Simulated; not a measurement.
# Bi2NbTe4, PBEsol with spin-orbit coupling: a self-consistent calculation at fixed positions

Program: an electronic-structure code (development build), plane waves with its own PAW datasets. The cell is a crystal's, with a point defect. It was generated, and needn't be a real material.

## Input

Lengths are in Å, energies in eV and positions fractional. Keys for the starting density, mixing and convergence are left out.

```yaml
crystal:
  lattice:
    - [2.222612, 3.858238, 0.03661]
    - [-2.235393, 3.865617, 0.050226]
    - [-0.038586, -2.416861, 13.739251]
  atoms:
    - { symbol: Bi, position: [0.038939, 0.968231, 0.032837] }
    - { symbol: Bi, position: [0.466776, 0.378733, 0.269246] }
    - { symbol: Nb, position: [0.514323, 0.586654, 0.728993] }
    - { symbol: Te, position: [0.109125, 0.096878, 0.406684] }
    - { symbol: Te, position: [0.886918, 0.87298, 0.589531] }
    - { symbol: Te, position: [0.326212, 0.235546, 0.876122] }
    - { symbol: Te, position: [0.764052, 0.58388, 0.140533] }
kpoints:
  mp_grid: { grid: [5, 5, 2], shift: [0.0, 0.5, 0.0] }
magnetization:
  noncollinear: true
  spin_orbit: true
scf:
  occupations: { method: fermi_dirac, width: 0.0116 }
hamiltonian:
  pseudopotentials: { kind: paw_fr }
  xc: pbesol
basis:
  ecutwfc: 420
```

## Result

- Free energy: -56676.5505 eV per cell, -8096.6501 eV per atom (its zero depends on the PAW datasets)
- Energy extrapolated to zero smearing: -56676.5490 eV per cell
- Valence electrons: 107
- k-points at the start of the run: 26
- Spin: spinor wavefunctions, with every site's spin moment under 0.01 μB

Electrons near each atom are the smooth valence density's integral over a sphere (radii in Å: Bi 1.40, Nb 1.40, Te 1.40). The spheres may overlap, only waves up to 11 Å⁻¹ are summed, and the values aren't ionic charges.

| Atom | Electrons |
|---|---|
| Bi 1 | 12.88 |
| Bi 2 | 12.83 |
| Nb 3 | 10.82 |
| Te 4 | 13.98 |
| Te 5 | 13.95 |
| Te 6 | 14.00 |
| Te 7 | 14.21 |

Long-wave Fourier components of the smooth valence density, as its integral over the cell times exp(-iG·r), in electrons:

| h k l | d, Å | Re | Im |
|---|---|---|---|
| 0 0 1 | 13.765 | 5.56 | -6.27 |
| 0 0 2 | 6.883 | -2.41 | -4.41 |
| 0 0 3 | 4.588 | 0.86 | -1.52 |
| 0 1 0 | 3.855 | 3.79 | -4.41 |
| 1 0 0 | 3.841 | 4.65 | -2.31 |
| 1 1 -1 | 3.836 | 2.59 | 0.40 |
| 1 1 0 | 3.811 | 8.92 | -1.76 |
| 0 1 -1 | 3.789 | -2.25 | -8.92 |
| 1 0 -1 | 3.786 | -10.4 | 2.91 |
| 0 1 1 | 3.641 | -14.2 | 1.62 |
| 1 0 1 | 3.619 | -1.31 | -7.45 |
| 1 1 -2 | 3.590 | -3.51 | 4.93 |
| 1 1 1 | 3.529 | -15.2 | -8.03 |
| 1 0 -2 | 3.486 | -1.27 | 6.54 |

A later search on this cell and these settings reached a lower state, so the state above isn't the ground state.
